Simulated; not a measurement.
# Tl2O2Br2, BLYP: a self-consistent calculation at fixed positions

Program: an electronic-structure code (development build), plane waves with its own PAW datasets. The cell is a known structure type with other elements put in, then strained and with its atoms displaced. It was generated, and needn't be a real material.

## Input

Lengths are in Å, energies in eV and positions fractional. Keys for the starting density, mixing and convergence are left out.

```yaml
crystal:
  lattice:
    - [3.892405, -0.024591, -0.008698]
    - [-0.024591, 3.964469, 0.037198]
    - [-0.017941, 0.076724, 8.031461]
  atoms:
    - { symbol: Tl, position: [0.136157, 0.515796, 0.158563] }
    - { symbol: Tl, position: [0.531348, 0.039508, 0.854555] }
    - { symbol: O, position: [0.978509, 0.988994, 0.013475] }
    - { symbol: O, position: [0.529561, 0.5329, 0.991515] }
    - { symbol: Br, position: [0.994563, 0.488704, 0.669365] }
    - { symbol: Br, position: [0.544754, 0.944096, 0.351854] }
kpoints:
  mp_grid: { grid: [5, 5, 3], shift: [0.5, 0.0, 0.0] }
magnetization:
  spin_polarized: false
scf:
  occupations: { method: gaussian, width: 0.0986 }
  lower_state_search: "off"
hamiltonian:
  pseudopotentials: { kind: paw }
  xc: blyp
basis:
  ecutwfc: 420
```

## Result

- Free energy: -29668.4858 eV per cell, -4944.7476 eV per atom (its zero depends on the PAW datasets)
- Energy extrapolated to zero smearing: -29668.4841 eV per cell
- Valence electrons: 52
- k-points at the start of the run: 38
- Spin: not polarised

Electrons near each atom are the smooth valence density's integral over a sphere (radii in Å: Tl 1.40, O 0.95, Br 1.40). The spheres may overlap, only waves up to 11 Å⁻¹ are summed, and the values aren't ionic charges.

| Atom | Electrons |
|---|---|
| Tl 1 | 11.24 |
| Tl 2 | 11.19 |
| O 3 | 5.56 |
| O 4 | 5.63 |
| Br 5 | 6.01 |
| Br 6 | 6.00 |

Long-wave Fourier components of the smooth valence density, as its integral over the cell times exp(-iG·r), in electrons:

| h k l | d, Å | Re | Im |
|---|---|---|---|
| 0 0 1 | 8.030 | 18.3 | -0.28 |
| 0 0 2 | 4.015 | 0.93 | 0.63 |
| 0 1 0 | 3.964 | -0.39 | 1.27 |
| 1 0 0 | 3.892 | -2.55 | -1.90 |
| 0 1 1 | 3.581 | 3.72 | 6.01 |
| 0 1 -1 | 3.528 | -3.26 | -6.11 |
| 1 0 -1 | 3.508 | 3.97 | 3.74 |
| 1 0 1 | 3.497 | -7.06 | -6.53 |
| 0 1 2 | 2.848 | 2.77 | 16.5 |
| 1 0 -2 | 2.801 | 5.33 | 18.2 |
| 1 -1 0 | 2.795 | -6.87 | 5.94 |
| 0 1 -2 | 2.795 | 0.65 | -13.7 |
| 1 0 2 | 2.789 | -6.78 | -12.6 |
| 1 1 0 | 2.760 | -6.01 | 6.60 |

This state isn't known to be the ground state.
